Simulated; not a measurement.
# O4S4, B3LYP: a self-consistent calculation at fixed positions

Program: an electronic-structure code (development build), plane waves with its own PAW datasets. The cell is a known structure type with other elements put in, at an estimated volume. It was generated, and needn't be a real material.

## Input

Lengths are in Å, energies in eV and positions fractional. Keys for the starting density, mixing and convergence are left out.

```yaml
crystal:
  lattice:
    - [1.607883, 2.784935, 0.0]
    - [-1.607883, 2.784935, 0.0]
    - [0.0, 0.0, 13.903594]
  atoms:
    - { symbol: O, position: [0.33333, 0.33334, 0.17] }
    - { symbol: O, position: [0.66666, 0.66667, 0.67] }
    - { symbol: O, position: [0.33333, 0.33334, 0.33] }
    - { symbol: O, position: [0.66667, 0.66667, 0.83] }
    - { symbol: S, position: [0.33333, 0.33334, 0.6] }
    - { symbol: S, position: [0.66666, 0.66667, 0.1] }
    - { symbol: S, position: [0.33333, 0.33334, 0.9] }
    - { symbol: S, position: [0.66667, 0.66667, 0.4] }
kpoints:
  mp_grid: { grid: [4, 4, 1], shift: [0, 0, 0] }
magnetization:
  spin_polarized: false
scf:
  occupations: { method: cold, width: 0.0545 }
hamiltonian:
  pseudopotentials: { kind: paw }
  xc: b3lyp
basis:
  ecutwfc: 420
```

## Result

The hybrid ran on the mesh above. Its free energy and density were then corrected to a 6×6×2 mesh, by adding the change that a BLYP run showed between the two meshes.

- Free energy: -5882.0891 eV per cell, -735.2611 eV per atom (its zero depends on the PAW datasets)
- Valence electrons: 48
- k-points at the start of the run: 4
- Spin: not polarised

Electrons near each atom are the smooth valence density's integral over a sphere (radii in Å: O 0.95, S 1.32). The spheres may overlap, only waves up to 11 Å⁻¹ are summed, and the values aren't ionic charges.

| Atom | Electrons |
|---|---|
| O 1 | 5.39 |
| O 2 | 5.39 |
| O 3 | 5.39 |
| O 4 | 5.39 |
| S 5 | 4.91 |
| S 6 | 4.91 |
| S 7 | 4.91 |
| S 8 | 4.91 |

Long-wave Fourier components of the smooth valence density, as its integral over the cell times exp(-iG·r), in electrons:

| h k l | d, Å | Re | Im |
|---|---|---|---|
| 0 0 2 | 6.952 | -5.97 | 0.00 |
| 0 0 4 | 3.476 | -17.4 | 0.00 |
| 0 1 0 | 2.785 | -12.5 | 0.00 |
| 1 0 0 | 2.785 | -12.5 | 0.00 |
| 1 1 0 | 2.785 | -12.5 | 0.00 |
| 0 1 1 | 2.731 | -8.16 | 0.00 |
| 0 1 -1 | 2.731 | 8.16 | 0.00 |
| 1 0 1 | 2.731 | -8.16 | 0.00 |
| 1 0 -1 | 2.731 | 8.16 | 0.00 |
| 1 1 1 | 2.731 | 8.16 | 0.00 |
| 1 1 -1 | 2.731 | -8.16 | 0.00 |
| 0 1 2 | 2.585 | 3.03 | 0.00 |
| 0 1 -2 | 2.585 | 3.03 | 0.00 |
| 1 0 2 | 2.585 | 3.03 | 0.00 |

This state isn't known to be the ground state.
